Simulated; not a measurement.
# Lu2Cd4, r2SCAN: a self-consistent calculation at fixed positions

Program: an electronic-structure code (development build), plane waves with its own PAW datasets. The cell is a known structure type with other elements put in, then strained and with its atoms displaced. It was generated, and needn't be a real material.

## Input

Lengths are in Å, energies in eV and positions fractional. Keys for the starting density, mixing and convergence are left out.

```yaml
crystal:
  lattice:
    - [0.132728, 4.283249, 4.25494]
    - [4.400765, -0.046472, 4.434141]
    - [4.339559, 4.401244, 0.014734]
  atoms:
    - { symbol: Lu, position: [0.016391, 0.984177, 0.039695] }
    - { symbol: Lu, position: [0.272175, 0.234826, 0.272195] }
    - { symbol: Cd, position: [0.634231, 0.637261, 0.597141] }
    - { symbol: Cd, position: [0.108228, 0.659443, 0.630017] }
    - { symbol: Cd, position: [0.628287, 0.63501, 0.067414] }
    - { symbol: Cd, position: [0.620665, 0.127292, 0.614421] }
kpoints:
  mp_grid: { grid: [4, 4, 4], shift: [0.5, 0.0, 0.0] }
magnetization:
  spin_polarized: false
scf:
  occupations: { method: fermi_dirac, width: 0.0314 }
  lower_state_search: "off"
hamiltonian:
  pseudopotentials: { kind: paw }
  xc: r2scan
basis:
  ecutwfc: 500
```

## Result

- Free energy: -62560.4822 eV per cell, -10426.7470 eV per atom (its zero depends on the PAW datasets)
- Energy extrapolated to zero smearing: -62560.4757 eV per cell
- Valence electrons: 130
- k-points at the start of the run: 32
- Spin: not polarised

Electrons near each atom are the smooth valence density's integral over a sphere (radii in Å: Lu 1.40, Cd 1.40). The spheres may overlap, only waves up to 11 Å⁻¹ are summed, and the values aren't ionic charges.

| Atom | Electrons |
|---|---|
| Lu 1 | 22.61 |
| Lu 2 | 22.59 |
| Cd 3 | 18.71 |
| Cd 4 | 18.74 |
| Cd 5 | 18.74 |
| Cd 6 | 18.72 |

Long-wave Fourier components of the smooth valence density, as the integral over the cell of the density times exp(-iG·r), in electrons:

| h k l | d, Å | Re | Im |
|---|---|---|---|
| 0 1 0 | 5.115 | 3.41 | 9.04 |
| 1 1 1 | 5.044 | 2.91 | -10.2 |
| 0 0 1 | 5.018 | -5.43 | 0.23 |
| 1 0 0 | 4.840 | -4.14 | 2.88 |
| 1 0 1 | 4.363 | -3.68 | -2.25 |
| 1 1 0 | 4.332 | -1.92 | 0.93 |
| 0 1 1 | 4.300 | -8.24 | -2.30 |
| 0 1 -1 | 3.135 | 33.9 | 10.9 |
| 1 2 1 | 3.123 | 33.3 | -6.51 |
| 1 1 2 | 3.090 | 34.2 | -25.5 |
| 1 -1 0 | 3.036 | 34.1 | -11.5 |
| 2 1 1 | 3.017 | 31.6 | -5.76 |
| 1 0 -1 | 2.985 | 34.5 | 2.02 |
| 1 2 0 | 2.669 | 33.0 | 34.7 |

This state isn't known to be the ground state.
